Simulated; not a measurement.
# Pd, a composed functional: a self-consistent calculation at fixed positions

Program: an electronic-structure code (development build), plane waves with its own PAW datasets. The cell is a known structure type with other elements put in, at an estimated volume. It was generated, and needn't be a real material.

## Input

Lengths are in Å, energies in eV and positions fractional. Keys for the starting density, mixing and convergence are left out.

```yaml
crystal:
  lattice:
    - [0.0, 1.852225, 1.852225]
    - [1.852225, 0.0, 1.852225]
    - [1.852225, 1.852225, 0.0]
  atoms:
    - { symbol: Pd, position: [0.0, 0.0, 0.0], spin: 1.0 }
kpoints:
  mp_grid: { grid: [5, 5, 5], shift: [0, 0, 0] }
magnetization:
  spin_polarized: true
scf:
  occupations: { method: cold, width: 0.0133 }
hamiltonian:
  pseudopotentials: { kind: paw }
  xc: { preset: r2scan0, exx: 0.326 }
basis:
  ecutwfc: 500
```

## Result

The hybrid ran on the mesh above. Its free energy and density were then corrected to a 8×8×8 mesh, by adding the change that an r2SCAN run showed between the two meshes.

- Free energy: -6983.9560 eV per cell, -6983.9560 eV per atom (its zero depends on the PAW datasets)
- Valence electrons: 18
- Spin: collinear
- Total spin moment of the cell: about 0.3 μB

Electrons near each atom are the smooth valence density's integral over a sphere (radii in Å: Pd 1.40). The spheres may overlap, only waves up to 11 Å⁻¹ are summed, and the values aren't ionic charges. The spin moments are the program's own, from other spheres that don't overlap.

| Atom | Electrons | Spin moment, μB |
|---|---|---|
| Pd 1 | 17.78 | 0.41 |

Long-wave Fourier components of the smooth valence density, as its integral over the cell times exp(-iG·r), in electrons:

| h k l | d, Å | Re | Im |
|---|---|---|---|
| 0 1 0 | 2.139 | 8.18 | 0.00 |
| 1 0 0 | 2.139 | 8.18 | 0.00 |
| 1 1 1 | 2.139 | 8.18 | 0.00 |
| 0 0 1 | 2.139 | 8.16 | 0.00 |
| 1 1 0 | 1.852 | 6.56 | 0.00 |
| 0 1 1 | 1.852 | 6.56 | 0.00 |
| 1 0 1 | 1.852 | 6.57 | 0.00 |
| 1 -1 0 | 1.310 | 2.84 | 0.00 |
| 1 2 1 | 1.310 | 2.83 | 0.00 |
| 2 1 1 | 1.310 | 2.84 | 0.00 |
| 0 1 -1 | 1.310 | 2.82 | 0.00 |
| 1 0 -1 | 1.310 | 2.82 | 0.00 |
| 1 1 2 | 1.310 | 2.82 | 0.00 |
| 1 2 0 | 1.117 | 1.45 | 0.00 |

This state isn't known to be the ground state.
